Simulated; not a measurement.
# Si2Y2Pd2, r2SCAN: a self-consistent calculation at fixed positions

Program: an electronic-structure code (development build), plane waves with its own PAW datasets. The cell is a known structure type with other elements put in, at an estimated volume. It was generated, and needn't be a real material.

## Input

Lengths are in Å, energies in eV and positions fractional. Keys for the starting density, mixing and convergence are left out.

```yaml
crystal:
  lattice:
    - [4.171107, 0.0, 0.0]
    - [-2.085553, 3.612287, 0.0]
    - [0.0, 0.0, 7.340292]
  atoms:
    - { symbol: Si, position: [0.3333, 0.6667, 0.775] }
    - { symbol: Si, position: [0.6666, 0.3333, 0.275] }
    - { symbol: "Y", position: [0.0, 0.0, 0.0] }
    - { symbol: "Y", position: [0.0, 0.0, 0.5] }
    - { symbol: Pd, position: [0.3333, 0.6667, 0.234] }
    - { symbol: Pd, position: [0.6666, 0.3333, 0.734] }
kpoints:
  mp_grid: { grid: [5, 5, 3], shift: [0.0, 0.0, 0.5] }
magnetization:
  spin_polarized: false
scf:
  occupations: { method: gaussian, width: 0.0292 }
  lower_state_search: "off"
hamiltonian:
  pseudopotentials: { kind: paw }
  xc: r2scan
basis:
  ecutwfc: 500
```

## Result

- Free energy: -22974.8120 eV per cell, -3829.1353 eV per atom (its zero depends on the PAW datasets)
- Energy extrapolated to zero smearing: -22974.8115 eV per cell
- Valence electrons: 66
- k-points at the start of the run: 24
- Spin: not polarised

Electrons near each atom are the smooth valence density's integral over a sphere (radii in Å: Si 1.40, Y 1.40, Pd 1.40). The spheres may overlap, only waves up to 11 Å⁻¹ are summed, and the values aren't ionic charges.

| Atom | Electrons |
|---|---|
| Si 1 | 3.65 |
| Si 2 | 3.65 |
| Y 3 | 8.90 |
| Y 4 | 8.90 |
| Pd 5 | 17.63 |
| Pd 6 | 17.63 |

Long-wave Fourier components of the smooth valence density, as the integral over the cell of the density times exp(-iG·r), in electrons:

| h k l | d, Å | Re | Im |
|---|---|---|---|
| 0 0 2 | 3.670 | -16.6 | -4.19 |
| 0 1 0 | 3.612 | -2.30 | 0.00 |
| 1 0 0 | 3.612 | -2.30 | 0.00 |
| 1 -1 0 | 3.612 | -2.30 | 0.00 |
| 0 1 1 | 3.241 | 19.0 | 2.56 |
| 0 1 -1 | 3.241 | -19.0 | 2.56 |
| 1 0 1 | 3.241 | -19.0 | -2.56 |
| 1 0 -1 | 3.241 | 19.0 | -2.55 |
| 1 -1 1 | 3.241 | 19.0 | 2.56 |
| 1 -1 -1 | 3.241 | -19.0 | 2.55 |
| 0 1 2 | 2.575 | 19.1 | 1.80 |
| 0 1 -2 | 2.575 | 19.1 | -1.80 |
| 1 0 2 | 2.575 | 19.1 | 1.80 |
| 1 0 -2 | 2.575 | 19.1 | -1.80 |

This state isn't known to be the ground state.
